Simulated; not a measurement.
# SnLiMgPd, r2SCAN: a self-consistent calculation at fixed positions

Program: an electronic-structure code (development build), plane waves with its own PAW datasets. The cell is strained, with displaced atoms. It was generated, and needn't be a real material.

## Input

Lengths are in Å, energies in eV and positions fractional. Keys for the starting density, mixing and convergence are left out.

```yaml
crystal:
  lattice:
    - [0.038547, 3.212702, 3.280722]
    - [3.210546, -0.004853, 3.324122]
    - [3.208621, 3.254176, -0.002927]
  atoms:
    - { symbol: Sn, position: [0.992156, 0.008945, 0.017743] }
    - { symbol: Li, position: [0.701769, 0.762425, 0.777374] }
    - { symbol: Mg, position: [0.501816, 0.519656, 0.472185] }
    - { symbol: Pd, position: [0.210606, 0.302779, 0.24079] }
kpoints:
  mp_grid: { grid: [5, 5, 5], shift: [0.5, 0.5, 0.5] }
magnetization:
  spin_polarized: false
scf:
  occupations: { method: fermi_dirac }
  lower_state_search: "off"
hamiltonian:
  pseudopotentials: { kind: paw }
  xc: r2scan
basis:
  ecutwfc: 500
```

## Result

- Free energy: -15158.1565 eV per cell, -3789.5391 eV per atom (its zero depends on the PAW datasets)
- Energy extrapolated to zero smearing: -15158.1413 eV per cell
- Valence electrons: 45
- k-points at the start of the run: 63
- Spin: not polarised

Electrons near each atom are the smooth valence density's integral over a sphere (radii in Å: Sn 1.40, Li 1.40, Mg 1.40, Pd 1.40). The spheres may overlap, only waves up to 11 Å⁻¹ are summed, and the values aren't ionic charges.

| Atom | Electrons |
|---|---|
| Sn 1 | 12.36 |
| Li 2 | 2.85 |
| Mg 3 | 8.99 |
| Pd 4 | 17.41 |

Long-wave Fourier components of the smooth valence density, as the integral over the cell of the density times exp(-iG·r), in electrons:

| h k l | d, Å | Re | Im |
|---|---|---|---|
| 0 1 0 | 3.762 | -2.33 | -10.4 |
| 0 0 1 | 3.760 | 3.14 | -14.0 |
| 1 1 1 | 3.756 | 2.33 | 10.0 |
| 1 0 0 | 3.696 | 4.53 | -10.5 |
| 1 1 0 | 3.303 | 1.73 | -0.46 |
| 1 0 1 | 3.236 | 2.19 | -3.34 |
| 0 1 1 | 3.190 | 2.09 | 2.76 |
| 0 1 -1 | 2.328 | 22.2 | -4.78 |
| 1 2 1 | 2.309 | 22.3 | -4.76 |
| 2 1 1 | 2.295 | 22.5 | 2.25 |
| 1 1 2 | 2.285 | 22.4 | 0.02 |
| 1 0 -1 | 2.280 | 22.2 | 2.21 |
| 1 -1 0 | 2.259 | 20.8 | 6.66 |
| 1 2 0 | 1.994 | 2.78 | 6.36 |

This state isn't known to be the ground state.
